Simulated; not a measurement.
# SrF6Cr, PBE: a self-consistent calculation at fixed positions

Program: an electronic-structure code (development build), plane waves with its own PAW datasets. The cell matches entry 1525279 of the Crystallography Open Database, at 0.972 times its volume per atom.

## Input

Lengths are in Å, energies in eV and positions fractional. Keys for the starting density, mixing and convergence are left out.

```yaml
crystal:
  lattice:
    - [3.520873, 2.032775, 2.266027]
    - [-3.520873, 2.032775, 2.266027]
    - [0.0, -4.06555, 2.266027]
  atoms:
    - { symbol: Sr, position: [0.5, 0.5, 0.5] }
    - { symbol: F, position: [0.263, 0.888, 0.263] }
    - { symbol: F, position: [0.263, 0.263, 0.888] }
    - { symbol: F, position: [0.888, 0.263, 0.263] }
    - { symbol: F, position: [0.737, 0.112, 0.737] }
    - { symbol: F, position: [0.112, 0.737, 0.737] }
    - { symbol: F, position: [0.737, 0.737, 0.112] }
    - { symbol: Cr, position: [0.0, 0.0, 0.0] }
kpoints:
  mp_grid: { grid: [4, 4, 4], shift: [0.5, 0.5, 0.5] }
magnetization:
  spin_polarized: false
scf:
  occupations: { method: fermi_dirac, width: 0.0149 }
  lower_state_search: "off"
hamiltonian:
  pseudopotentials: { kind: paw }
  xc: pbe
basis:
  ecutwfc: 420
```

## Result

- Free energy: -11778.1524 eV per cell, -1472.2691 eV per atom (its zero depends on the PAW datasets)
- Energy extrapolated to zero smearing: -11778.1418 eV per cell
- Valence electrons: 66
- k-points at the start of the run: 10
- Spin: not polarised

Electrons near each atom are the smooth valence density's integral over a sphere (radii in Å: Sr 1.40, F 0.96, Cr 1.40). The spheres may overlap, only waves up to 11 Å⁻¹ are summed, and the values aren't ionic charges.

| Atom | Electrons |
|---|---|
| Sr 1 | 7.95 |
| F 2 | 6.74 |
| F 3 | 6.74 |
| F 4 | 6.74 |
| F 5 | 6.74 |
| F 6 | 6.74 |
| F 7 | 6.74 |
| Cr 8 | 15.92 |

Long-wave Fourier components of the smooth valence density, as its integral over the cell times exp(-iG·r), in electrons:

| h k l | d, Å | Re | Im |
|---|---|---|---|
| 0 0 1 | 4.540 | 12.1 | 0.00 |
| 0 1 0 | 4.540 | 12.1 | 0.00 |
| 1 0 0 | 4.540 | 12.1 | 0.00 |
| 1 -1 0 | 3.521 | 10.5 | 0.00 |
| 0 1 -1 | 3.521 | 10.5 | 0.00 |
| 1 0 -1 | 3.521 | 10.5 | 0.00 |
| 0 1 1 | 2.969 | 15.6 | 0.00 |
| 1 0 1 | 2.969 | 15.6 | 0.00 |
| 1 1 0 | 2.969 | 15.6 | 0.00 |
| 1 -1 1 | 2.782 | 13.7 | 0.00 |
| 1 -1 -1 | 2.782 | 13.7 | 0.00 |
| 1 1 -1 | 2.782 | 13.7 | 0.00 |
| 0 0 2 | 2.270 | -5.83 | 0.00 |
| 0 2 0 | 2.270 | -5.83 | 0.00 |

This state isn't known to be the ground state.
